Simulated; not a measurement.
# S8Y4K2Cu2, a composed functional: a self-consistent calculation at fixed positions

Program: an electronic-structure code (development build), plane waves with its own PAW datasets. The cell matches entry 1533259 of the Crystallography Open Database, at 1.040 times its volume per atom.

## Input

Lengths are in Å, energies in eV and positions fractional. Keys for the starting density, mixing and convergence are left out.

```yaml
crystal:
  lattice:
    - [1.99983127, 6.76067089, 0.0]
    - [1.99983127, -6.76067089, 0.0]
    - [0.0, 0.0, -13.84860993]
  atoms:
    - { symbol: S, position: [0.26425, 0.73575, 0.38935] }
    - { symbol: S, position: [0.73575, 0.26425, 0.88935] }
    - { symbol: S, position: [0.73575, 0.26425, 0.61065] }
    - { symbol: S, position: [0.26425, 0.73575, 0.11065] }
    - { symbol: "Y", position: [0.36578, 0.63422, 0.93685] }
    - { symbol: "Y", position: [0.63422, 0.36578, 0.43685] }
    - { symbol: "Y", position: [0.63422, 0.36578, 0.06315] }
    - { symbol: "Y", position: [0.36578, 0.63422, 0.56315] }
    - { symbol: S, position: [0.0, 0.0, 0.0] }
    - { symbol: S, position: [0.0, 0.0, 0.5] }
    - { symbol: K, position: [0.11015, 0.88985, 0.75] }
    - { symbol: K, position: [0.88985, 0.11015, 0.25] }
    - { symbol: S, position: [0.43252, 0.56748, 0.75] }
    - { symbol: S, position: [0.56748, 0.43252, 0.25] }
    - { symbol: Cu, position: [0.83744, 0.16256, 0.75] }
    - { symbol: Cu, position: [0.16256, 0.83744, 0.25] }
kpoints:
  mp_grid: { grid: [5, 5, 2], shift: [0.5, 0.5, 0.0] }
magnetization:
  spin_polarized: false
scf:
  occupations: { method: fermi_dirac }
  lower_state_search: "off"
hamiltonian:
  pseudopotentials: { kind: paw }
  xc: { exchange: { pbe: 0.11, rpw86: 0.89 }, correlation: lda }
basis:
  ecutwfc: 420
```

## Result

- Free energy: -39701.0171 eV per cell, -2481.3136 eV per atom (its zero depends on the PAW datasets)
- Energy extrapolated to zero smearing: -39701.0165 eV per cell
- Valence electrons: 148
- k-points at the start of the run: 18
- Spin: not polarised

Electrons near each atom are the smooth valence density's integral over a sphere (radii in Å: S 1.32, Y 1.40, K 1.40, Cu 1.40). The spheres may overlap, only waves up to 11 Å⁻¹ are summed, and the values aren't ionic charges.

| Atom | Electrons |
|---|---|
| S 1 | 5.52 |
| S 2 | 5.52 |
| S 3 | 5.52 |
| S 4 | 5.52 |
| Y 5 | 8.80 |
| Y 6 | 8.80 |
| Y 7 | 8.80 |
| Y 8 | 8.80 |
| S 9 | 5.43 |
| S 10 | 5.43 |
| K 11 | 7.87 |
| K 12 | 7.87 |
| S 13 | 5.51 |
| S 14 | 5.51 |
| Cu 15 | 18.65 |
| Cu 16 | 18.65 |

Long-wave Fourier components of the smooth valence density, as its integral over the cell times exp(-iG·r), in electrons:

| h k l | d, Å | Re | Im |
|---|---|---|---|
| 0 0 2 | 6.924 | -22.1 | 0.00 |
| 1 -1 0 | 6.761 | -20.8 | 0.00 |
| 1 -1 1 | 6.075 | -35.2 | 0.00 |
| 1 -1 -1 | 6.075 | 35.2 | 0.00 |
| 1 -1 2 | 4.837 | 10.1 | 0.00 |
| 1 -1 -2 | 4.837 | 10.1 | 0.00 |
| 0 1 0 | 3.835 | 7.95 | 0.00 |
| 1 0 0 | 3.835 | 7.95 | 0.00 |
| 1 -1 3 | 3.812 | 0.27 | 0.00 |
| 1 -1 -3 | 3.812 | -0.27 | 0.00 |
| 0 1 1 | 3.696 | 18.2 | 0.00 |
| 0 1 -1 | 3.696 | -18.2 | 0.00 |
| 1 0 1 | 3.696 | -18.2 | 0.00 |
| 1 0 -1 | 3.696 | 18.2 | 0.00 |

This state isn't known to be the ground state.
